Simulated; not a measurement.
# VO2Li, PBE: a self-consistent calculation at fixed positions

Program: an electronic-structure code (development build), plane waves with its own PAW datasets. The cell is strained, with displaced atoms. It was generated, and needn't be a real material.

## Input

Lengths are in Å, energies in eV and positions fractional. Keys for the starting density, mixing and convergence are left out.

```yaml
crystal:
  lattice:
    - [2.787808, 0.029701, -0.039443]
    - [-1.368182, 2.487444, 0.032687]
    - [-1.453789, 0.845231, 4.778344]
  atoms:
    - { symbol: V, position: [0.503819, 0.51077, 0.489642] }
    - { symbol: O, position: [0.216782, 0.720899, 0.726164] }
    - { symbol: O, position: [0.762132, 0.226763, 0.284274] }
    - { symbol: Li, position: [0.03341, 0.015397, 0.01649] }
kpoints:
  mp_grid: { grid: [7, 7, 4], shift: [0.5, 0.0, 0.0] }
magnetization:
  spin_polarized: false
scf:
  occupations: { method: fermi_dirac }
  lower_state_search: "off"
hamiltonian:
  pseudopotentials: { kind: paw }
  xc: pbe
basis:
  ecutwfc: 420
```

## Result

- Free energy: -4255.3921 eV per cell, -1063.8480 eV per atom (its zero depends on the PAW datasets)
- Energy extrapolated to zero smearing: -4255.3592 eV per cell
- Valence electrons: 28
- k-points at the start of the run: 99
- Spin: not polarised

Electrons near each atom are the smooth valence density's integral over a sphere (radii in Å: V 1.40, O 0.95, Li 1.40). The spheres may overlap, only waves up to 11 Å⁻¹ are summed, and the values aren't ionic charges.

| Atom | Electrons |
|---|---|
| V 1 | 13.66 |
| O 2 | 5.79 |
| O 3 | 5.87 |
| Li 4 | 3.49 |

Long-wave Fourier components of the smooth valence density, as its integral over the cell times exp(-iG·r), in electrons:

| h k l | d, Å | Re | Im |
|---|---|---|---|
| 0 0 1 | 4.753 | -10.1 | -0.84 |
| 0 1 0 | 2.459 | -5.59 | 0.29 |
| 1 0 0 | 2.413 | -4.30 | -0.11 |
| 1 -1 -1 | 2.391 | -4.83 | 0.10 |
| 0 0 2 | 2.376 | 1.43 | 1.02 |
| 0 1 1 | 2.369 | 1.25 | -1.33 |
| 1 0 -1 | 2.337 | 1.08 | -1.53 |
| 1 -1 0 | 2.265 | 1.16 | 0.81 |
| 0 1 -1 | 2.037 | 13.4 | 0.43 |
| 1 -1 -2 | 2.027 | 13.3 | -0.56 |
| 1 0 1 | 2.004 | 12.9 | -0.03 |
| 0 1 2 | 1.891 | -1.89 | -0.54 |
| 1 0 -2 | 1.880 | -2.60 | 0.96 |
| 1 -1 1 | 1.815 | -2.09 | -1.04 |

This state isn't known to be the ground state.
